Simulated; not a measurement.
# In2Br6, PBE: a self-consistent calculation at fixed positions

Program: an electronic-structure code (development build), plane waves with its own PAW datasets. The cell is a known structure type with other elements put in, then strained and with its atoms displaced. It was generated, and needn't be a real material.

## Input

Lengths are in Å, energies in eV and positions fractional. Keys for the starting density, mixing and convergence are left out.

```yaml
crystal:
  lattice:
    - [3.454261, 5.870078, 0.056951]
    - [3.52088, -5.908614, -0.032785]
    - [2.262536, -0.060612, -6.346559]
  atoms:
    - { symbol: In, position: [0.167162, 0.838651, 0.500361] }
    - { symbol: In, position: [0.835758, 0.183076, 0.500906] }
    - { symbol: Br, position: [0.581738, 0.946793, 0.253688] }
    - { symbol: Br, position: [0.065234, 0.419032, 0.741042] }
    - { symbol: Br, position: [0.425429, 0.060002, 0.732649] }
    - { symbol: Br, position: [0.931043, 0.573018, 0.24981] }
    - { symbol: Br, position: [0.78568, 0.779238, 0.752203] }
    - { symbol: Br, position: [0.23204, 0.226336, 0.253546] }
kpoints:
  mp_grid: { grid: [3, 3, 3], shift: [0.5, 0.5, 0.0] }
magnetization:
  spin_polarized: false
scf:
  occupations: { method: fermi_dirac, width: 0.0163 }
  lower_state_search: "off"
hamiltonian:
  pseudopotentials: { kind: paw }
  xc: pbe
basis:
  ecutwfc: 420
```

## Result

- Free energy: -27901.3080 eV per cell, -3487.6635 eV per atom (its zero depends on the PAW datasets)
- Energy extrapolated to zero smearing: -27901.3080 eV per cell
- Valence electrons: 68
- k-points at the start of the run: 14
- Spin: not polarised

Electrons near each atom are the smooth valence density's integral over a sphere (radii in Å: In 1.40, Br 1.40). The spheres may overlap, only waves up to 11 Å⁻¹ are summed, and the values aren't ionic charges.

| Atom | Electrons |
|---|---|
| In 1 | 11.32 |
| In 2 | 11.34 |
| Br 3 | 6.06 |
| Br 4 | 6.07 |
| Br 5 | 6.10 |
| Br 6 | 6.06 |
| Br 7 | 6.05 |
| Br 8 | 6.05 |

Long-wave Fourier components of the smooth valence density, as the integral over the cell of the density times exp(-iG·r), in electrons:

| h k l | d, Å | Re | Im |
|---|---|---|---|
| 0 0 1 | 6.354 | -23.3 | 0.01 |
| 1 -1 0 | 5.889 | -14.4 | -0.99 |
| 0 1 0 | 5.756 | 12.4 | -1.18 |
| 1 0 0 | 5.730 | 12.9 | 0.15 |
| 0 1 1 | 5.088 | -11.7 | 1.37 |
| 1 0 1 | 5.017 | -11.0 | 1.16 |
| 1 -1 -1 | 4.352 | 10.8 | 0.58 |
| 1 -1 1 | 4.287 | 10.0 | 0.75 |
| 1 0 -1 | 3.760 | -7.70 | 0.01 |
| 0 1 -1 | 3.746 | -7.11 | 0.75 |
| 1 1 1 | 3.422 | -16.6 | 1.60 |
| 1 -2 0 | 3.379 | -16.3 | -2.20 |
| 2 -1 0 | 3.363 | -15.2 | -0.97 |
| 1 1 0 | 3.289 | -3.46 | -0.77 |

This state isn't known to be the ground state.
